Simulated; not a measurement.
# Os4S8, r2SCAN: a self-consistent calculation at fixed positions

Program: an electronic-structure code (development build), plane waves with its own PAW datasets. The cell is strained, with displaced atoms. It was generated, and needn't be a real material.

## Input

Lengths are in Å, energies in eV and positions fractional. Keys for the starting density, mixing and convergence are left out.

```yaml
crystal:
  lattice:
    - [5.541405, 0.050206, 0.12885]
    - [0.050206, 5.651736, -0.204719]
    - [0.12885, -0.204719, 5.756006]
  atoms:
    - { symbol: Os, position: [0.979926, 0.007258, 0.963019] }
    - { symbol: Os, position: [0.470284, 0.976548, 0.499062] }
    - { symbol: Os, position: [0.534901, 0.471203, 0.983937] }
    - { symbol: Os, position: [0.979917, 0.488475, 0.498755] }
    - { symbol: S, position: [0.379344, 0.344443, 0.345907] }
    - { symbol: S, position: [0.059511, 0.619745, 0.892568] }
    - { symbol: S, position: [0.869518, 0.065788, 0.606406] }
    - { symbol: S, position: [0.600331, 0.916013, 0.092235] }
    - { symbol: S, position: [0.605386, 0.646358, 0.640292] }
    - { symbol: S, position: [0.891763, 0.34971, 0.106729] }
    - { symbol: S, position: [0.097368, 0.904006, 0.346433] }
    - { symbol: S, position: [0.419777, 0.122462, 0.909353] }
kpoints:
  mp_grid: { grid: [3, 3, 3], shift: [0.5, 0.5, 0.5] }
magnetization:
  spin_polarized: false
scf:
  occupations: { method: fermi_dirac, width: 0.0116 }
  lower_state_search: "off"
hamiltonian:
  pseudopotentials: { kind: paw }
  xc: r2scan
basis:
  ecutwfc: 500
```

## Result

- Free energy: -52836.0391 eV per cell, -4403.0033 eV per atom (its zero depends on the PAW datasets)
- Energy extrapolated to zero smearing: -52836.0391 eV per cell
- Valence electrons: 112
- k-points at the start of the run: 14
- Spin: not polarised

Electrons near each atom are the smooth valence density's integral over a sphere (radii in Å: Os 1.40, S 1.32). The spheres may overlap, only waves up to 11 Å⁻¹ are summed, and the values aren't ionic charges.

| Atom | Electrons |
|---|---|
| Os 1 | 15.67 |
| Os 2 | 15.28 |
| Os 3 | 15.39 |
| Os 4 | 14.93 |
| S 5 | 5.57 |
| S 6 | 5.69 |
| S 7 | 5.85 |
| S 8 | 5.98 |
| S 9 | 5.78 |
| S 10 | 6.08 |
| S 11 | 5.71 |
| S 12 | 6.19 |

Long-wave Fourier components of the smooth valence density, as the integral over the cell of the density times exp(-iG·r), in electrons:

| h k l | d, Å | Re | Im |
|---|---|---|---|
| 0 0 1 | 5.740 | 2.69 | 3.13 |
| 0 1 0 | 5.640 | 3.79 | -2.96 |
| 1 0 0 | 5.536 | 0.34 | 5.87 |
| 0 1 -1 | 4.177 | 2.34 | -5.16 |
| 1 0 1 | 4.081 | -4.16 | 5.64 |
| 1 1 0 | 3.992 | -1.31 | -3.13 |
| 1 -1 0 | 3.911 | -0.90 | -3.92 |
| 1 0 -1 | 3.895 | 2.70 | 3.88 |
| 0 1 1 | 3.885 | -3.40 | -4.04 |
| 1 -1 1 | 3.365 | 27.1 | 0.74 |
| 1 1 -1 | 3.305 | 29.6 | 3.44 |
| 1 1 1 | 3.251 | 29.3 | 7.89 |
| 1 -1 -1 | 3.114 | 27.5 | -5.09 |
| 0 0 2 | 2.870 | 35.2 | 5.81 |

This state isn't known to be the ground state.
